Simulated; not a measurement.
# Ir6Mo2Te4Pd4, r2SCAN: a self-consistent calculation at fixed positions

Program: an electronic-structure code (development build), plane waves with its own PAW datasets. The cell is a stack of two films. It was generated, and needn't be a real material.

## Input

Lengths are in Å, energies in eV and positions fractional. Keys for the starting density, mixing and convergence are left out.

```yaml
crystal:
  lattice:
    - [5.589495, 0.009776, -0.017461]
    - [0.007463, 4.273684, 0.010327]
    - [-0.038572, 0.029882, 12.371382]
  atoms:
    - { symbol: Ir, position: [0.149618, 0.923364, 0.030829] }
    - { symbol: Ir, position: [0.161746, 0.391465, 0.164965] }
    - { symbol: Ir, position: [0.407138, 0.904874, 0.234952] }
    - { symbol: Ir, position: [0.655896, 0.377291, 0.161591] }
    - { symbol: Ir, position: [0.666451, 0.899317, 0.036383] }
    - { symbol: Ir, position: [0.892795, 0.415059, 0.359969] }
    - { symbol: Mo, position: [0.887948, 0.893215, 0.238501] }
    - { symbol: Mo, position: [0.410522, 0.384237, 0.360451] }
    - { symbol: Te, position: [0.113314, 0.909981, 0.664555] }
    - { symbol: Te, position: [0.120102, 0.420094, 0.951522] }
    - { symbol: Te, position: [0.636255, 0.396371, 0.561627] }
    - { symbol: Te, position: [0.627914, 0.908805, 0.854431] }
    - { symbol: Pd, position: [0.854133, 0.902272, 0.475421] }
    - { symbol: Pd, position: [0.854271, 0.391388, 0.756106] }
    - { symbol: Pd, position: [0.355353, 0.906892, 0.466619] }
    - { symbol: Pd, position: [0.360839, 0.377595, 0.766899] }
kpoints:
  mp_grid: { grid: [3, 4, 2], shift: [0.0, 0.5, 0.0] }
magnetization:
  spin_polarized: false
scf:
  occupations: { method: fermi_dirac }
  lower_state_search: "off"
hamiltonian:
  pseudopotentials: { kind: paw }
  xc: r2scan
basis:
  ecutwfc: 500
```

## Result

- Free energy: -137546.6430 eV per cell, -8596.6652 eV per atom (its zero depends on the PAW datasets)
- Energy extrapolated to zero smearing: -137546.4523 eV per cell
- Valence electrons: 266
- k-points at the start of the run: 12
- Spin: not polarised

Electrons near each atom are the smooth valence density's integral over a sphere (radii in Å: Ir 1.40, Mo 1.40, Te 1.40, Pd 1.40). The spheres may overlap, only waves up to 11 Å⁻¹ are summed, and the values aren't ionic charges.

| Atom | Electrons |
|---|---|
| Ir 1 | 16.41 |
| Ir 2 | 16.20 |
| Ir 3 | 16.18 |
| Ir 4 | 16.14 |
| Ir 5 | 16.29 |
| Ir 6 | 16.14 |
| Mo 7 | 12.73 |
| Mo 8 | 12.70 |
| Te 9 | 14.11 |
| Te 10 | 14.54 |
| Te 11 | 14.22 |
| Te 12 | 14.41 |
| Pd 13 | 17.54 |
| Pd 14 | 17.42 |
| Pd 15 | 17.47 |
| Pd 16 | 17.38 |

Long-wave Fourier components of the smooth valence density, as its integral over the cell times exp(-iG·r), in electrons:

| h k l | d, Å | Re | Im |
|---|---|---|---|
| 0 0 1 | 12.371 | 2.68 | -23.3 |
| 0 0 2 | 6.186 | -8.68 | -1.11 |
| 1 0 0 | 5.589 | 0.35 | 5.23 |
| 1 0 -1 | 5.106 | 5.40 | -12.9 |
| 1 0 1 | 5.082 | 4.73 | -6.37 |
| 0 1 0 | 4.274 | 5.05 | -6.15 |
| 1 0 -2 | 4.160 | 7.12 | 6.86 |
| 1 0 2 | 4.134 | 0.06 | -2.82 |
| 0 0 3 | 4.124 | -17.4 | -22.9 |
| 0 1 1 | 4.045 | 6.93 | -9.43 |
| 0 1 -1 | 4.033 | -7.45 | 6.50 |
| 0 1 2 | 3.524 | 32.0 | 20.8 |
| 0 1 -2 | 3.508 | 31.4 | 31.7 |
| 1 1 0 | 3.401 | -4.71 | -1.70 |

This state isn't known to be the ground state.
